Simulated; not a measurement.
# F2Se2Ce2, PBE: a self-consistent calculation at fixed positions

Program: an electronic-structure code (development build), plane waves with its own PAW datasets. The cell is a known structure type with other elements put in, then strained and with its atoms displaced. It was generated, and needn't be a real material.

## Input

Lengths are in Å, energies in eV and positions fractional. Keys for the starting density, mixing and convergence are left out.

```yaml
crystal:
  lattice:
    - [4.174873, 0.009536, 0.01004]
    - [0.009536, 4.113668, -0.008196]
    - [0.017475, -0.014264, 7.232971]
  atoms:
    - { symbol: F, position: [0.747013, 0.247738, 0.998958] }
    - { symbol: F, position: [0.253626, 0.755247, 0.992375] }
    - { symbol: Se, position: [0.255042, 0.248626, 0.653449] }
    - { symbol: Se, position: [0.752272, 0.765407, 0.353488] }
    - { symbol: Ce, position: [0.261298, 0.254716, 0.234175] }
    - { symbol: Ce, position: [0.748987, 0.74762, 0.766123] }
kpoints:
  mp_grid: { grid: [4, 5, 3], shift: [0.5, 0.0, 0.5] }
magnetization:
  spin_polarized: false
scf:
  occupations: { method: fermi_dirac }
  lower_state_search: "off"
hamiltonian:
  pseudopotentials: { kind: paw }
  xc: pbe
basis:
  ecutwfc: 420
```

## Result

- Free energy: -25717.1691 eV per cell, -4286.1948 eV per atom (its zero depends on the PAW datasets)
- Energy extrapolated to zero smearing: -25716.8679 eV per cell
- Valence electrons: 70
- k-points at the start of the run: 30
- Spin: not polarised

Electrons near each atom are the smooth valence density's integral over a sphere (radii in Å: F 0.96, Se 1.40, Ce 1.40). The spheres may overlap, only waves up to 11 Å⁻¹ are summed, and the values aren't ionic charges.

| Atom | Electrons |
|---|---|
| F 1 | 6.68 |
| F 2 | 6.68 |
| Se 3 | 15.14 |
| Se 4 | 15.14 |
| Ce 5 | 9.21 |
| Ce 6 | 9.21 |

Long-wave Fourier components of the smooth valence density, as its integral over the cell times exp(-iG·r), in electrons:

| h k l | d, Å | Re | Im |
|---|---|---|---|
| 0 0 1 | 7.233 | -2.13 | 0.76 |
| 1 0 0 | 4.175 | -1.03 | 0.02 |
| 0 1 0 | 4.114 | 1.35 | -0.06 |
| 1 0 1 | 3.623 | 7.96 | -0.49 |
| 0 0 2 | 3.616 | -7.41 | 1.00 |
| 1 0 -1 | 3.608 | -8.33 | -0.33 |
| 0 1 -1 | 3.582 | -8.15 | 0.37 |
| 0 1 1 | 3.570 | 7.14 | -1.15 |
| 1 1 0 | 2.937 | -19.4 | 1.67 |
| 1 -1 0 | 2.923 | 19.4 | 0.15 |
| 1 0 2 | 2.740 | -20.4 | 1.35 |
| 1 0 -2 | 2.727 | 20.6 | 0.38 |
| 1 1 1 | 2.722 | 22.8 | -0.95 |
| 0 1 -2 | 2.721 | 21.4 | -0.06 |

This state isn't known to be the ground state.
